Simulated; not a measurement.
# F12SbPBa, PBE: a self-consistent calculation at fixed positions

Program: an electronic-structure code (development build), plane waves with its own PAW datasets. The cell is a crystal's, with a point defect. It was generated, and needn't be a real material.

## Input

Lengths are in Å, energies in eV and positions fractional. Keys for the starting density, mixing and convergence are left out.

```yaml
crystal:
  lattice:
    - [4.777118, -0.012746, 0.013964]
    - [-2.225859, 4.497143, -0.003832]
    - [-1.470375, -3.167861, 7.740712]
  atoms:
    - { symbol: F, position: [0.242676, 0.847069, 0.484341] }
    - { symbol: Sb, position: [0.892446, 0.598969, 0.389325] }
    - { symbol: P, position: [0.578181, 0.257741, 0.894653] }
    - { symbol: F, position: [0.17971, 0.024544, 0.769422] }
    - { symbol: F, position: [0.779073, 0.833815, 0.491487] }
    - { symbol: F, position: [0.459409, 0.487959, 0.020791] }
    - { symbol: F, position: [0.657029, 0.4635, 0.736052] }
    - { symbol: F, position: [0.673781, 0.033163, 0.766251] }
    - { symbol: F, position: [0.023179, 0.375457, 0.260124] }
    - { symbol: F, position: [0.532975, 0.39535, 0.282614] }
    - { symbol: F, position: [0.542797, 0.054817, 0.02137] }
    - { symbol: F, position: [0.917158, 0.825476, 0.259484] }
    - { symbol: F, position: [0.982297, 0.518843, 0.010208] }
    - { symbol: Ba, position: [0.014508, 0.036763, 0.027324] }
    - { symbol: F, position: [0.863869, 0.390863, 0.50833] }
kpoints:
  mp_grid: { grid: [5, 4, 3], shift: [0.0, 0.0, 0.5] }
magnetization:
  spin_polarized: false
scf:
  occupations: { method: fermi_dirac }
  lower_state_search: "off"
hamiltonian:
  pseudopotentials: { kind: paw }
  xc: pbe
basis:
  ecutwfc: 420
```

## Result

- Free energy: -22875.1386 eV per cell, -1525.0092 eV per atom (its zero depends on the PAW datasets)
- Energy extrapolated to zero smearing: -22875.1386 eV per cell
- Valence electrons: 114
- k-points at the start of the run: 31
- Spin: not polarised

Electrons near each atom are the smooth valence density's integral over a sphere (radii in Å: F 0.96, Sb 1.40, P 1.39, Ba 1.40). The spheres may overlap, only waves up to 11 Å⁻¹ are summed, and the values aren't ionic charges.

| Atom | Electrons |
|---|---|
| F 1 | 7.30 |
| Sb 2 | 20.81 |
| P 3 | 8.77 |
| F 4 | 6.78 |
| F 5 | 7.05 |
| F 6 | 6.80 |
| F 7 | 6.65 |
| F 8 | 6.81 |
| F 9 | 6.97 |
| F 10 | 7.27 |
| F 11 | 6.87 |
| F 12 | 6.95 |
| F 13 | 6.81 |
| Ba 14 | 7.75 |
| F 15 | 7.03 |

Long-wave Fourier components of the smooth valence density, as its integral over the cell times exp(-iG·r), in electrons:

| h k l | d, Å | Re | Im |
|---|---|---|---|
| 0 0 1 | 7.747 | -0.79 | -10.4 |
| 0 1 -1 | 4.427 | -0.32 | -33.1 |
| 1 0 -1 | 4.190 | -14.4 | 6.05 |
| 0 1 0 | 4.157 | -8.39 | 0.98 |
| 1 -1 0 | 4.155 | -2.40 | -24.5 |
| 1 0 0 | 4.037 | 13.2 | 21.1 |
| 0 0 2 | 3.873 | 7.56 | 13.6 |
| 1 -1 1 | 3.724 | 2.11 | 6.54 |
| 1 -1 -1 | 3.603 | 6.42 | 12.5 |
| 0 1 -2 | 3.592 | 3.76 | 15.4 |
| 1 0 -2 | 3.412 | 8.40 | -7.77 |
| 0 1 1 | 3.194 | 10.5 | 1.67 |
| 1 0 1 | 3.177 | -10.7 | -21.8 |
| 1 -1 2 | 2.891 | -2.45 | 1.57 |

This state isn't known to be the ground state.
